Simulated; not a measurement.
# OH2, PBE: a self-consistent calculation at fixed positions

Program: an electronic-structure code (development build), plane waves with its own PAW datasets. The system is an isolated atom, molecule or cluster in a periodic box.

## Input

Lengths are in Å, energies in eV and positions fractional. Keys for the starting density, mixing and convergence are left out.

```yaml
crystal:
  lattice:
    - [11.370606, 0.0, 0.0]
    - [0.0, 10.593229, 0.0]
    - [0.0, 0.0, 10.633531]
  atoms:
    - { symbol: O, position: [0.474162835, 0.485666624, 0.538088366], spin: 1.0 }
    - { symbol: H, position: [0.448059501, 0.523028048, 0.4563181], spin: 0.0 }
    - { symbol: H, position: [0.551940499, 0.476971952, 0.5436819], spin: 0.0 }
kpoints:
  mp_grid: { grid: [1, 1, 1], shift: [0.0, 0.0, 0.0] }
magnetization:
  spin_polarized: true
scf:
  occupations: { method: gaussian, width: 0.0151 }
hamiltonian:
  pseudopotentials: { kind: paw }
  xc: pbe
basis:
  ecutwfc: 420
total_charge: 1
```

## Result

- Free energy: -588.1147 eV per cell, -196.0382 eV per atom (its zero depends on the PAW datasets)
- Energy extrapolated to zero smearing: -588.1147 eV per cell
- Valence electrons: 7
- k-points at the start of the run: 1
- Spin: collinear
- Total spin moment of the cell: about 1.0 μB

Electrons near each atom are the smooth valence density's integral over a sphere (radii in Å: O 0.95, H 0.66). The spheres may overlap, only waves up to 11 Å⁻¹ are summed, and the values aren't ionic charges. The spin moments are the program's own, from other spheres that don't overlap.

| Atom | Electrons | Spin moment, μB |
|---|---|---|
| O 1 | 5.65 | 0.28 |
| H 2 | 0.90 | -0.01 |
| H 3 | 1.22 | 0.00 |

Long-wave Fourier components of the smooth valence density, as its integral over the cell times exp(-iG·r), in electrons:

| h k l | d, Å | Re | Im |
|---|---|---|---|
| 1 0 0 | 11.371 | -6.72 | -0.94 |
| 0 0 1 | 10.633 | -6.62 | 1.38 |
| 0 1 0 | 10.593 | -6.80 | -0.52 |
| 1 0 1 | 7.767 | 6.50 | -0.44 |
| 1 0 -1 | 7.767 | 6.20 | 2.21 |
| 1 1 0 | 7.751 | 6.47 | 1.41 |
| 1 -1 0 | 7.751 | 6.56 | 0.40 |
| 0 1 1 | 7.505 | 6.59 | -0.84 |
| 0 1 -1 | 7.505 | 6.26 | 1.83 |
| 1 1 1 | 6.263 | -6.43 | -0.07 |
| 1 1 -1 | 6.263 | -5.82 | -2.60 |
| 1 -1 1 | 6.263 | -6.19 | 0.92 |
| 1 -1 -1 | 6.263 | -6.22 | -1.69 |
| 2 0 0 | 5.685 | 5.92 | 1.71 |

This state isn't known to be the ground state.
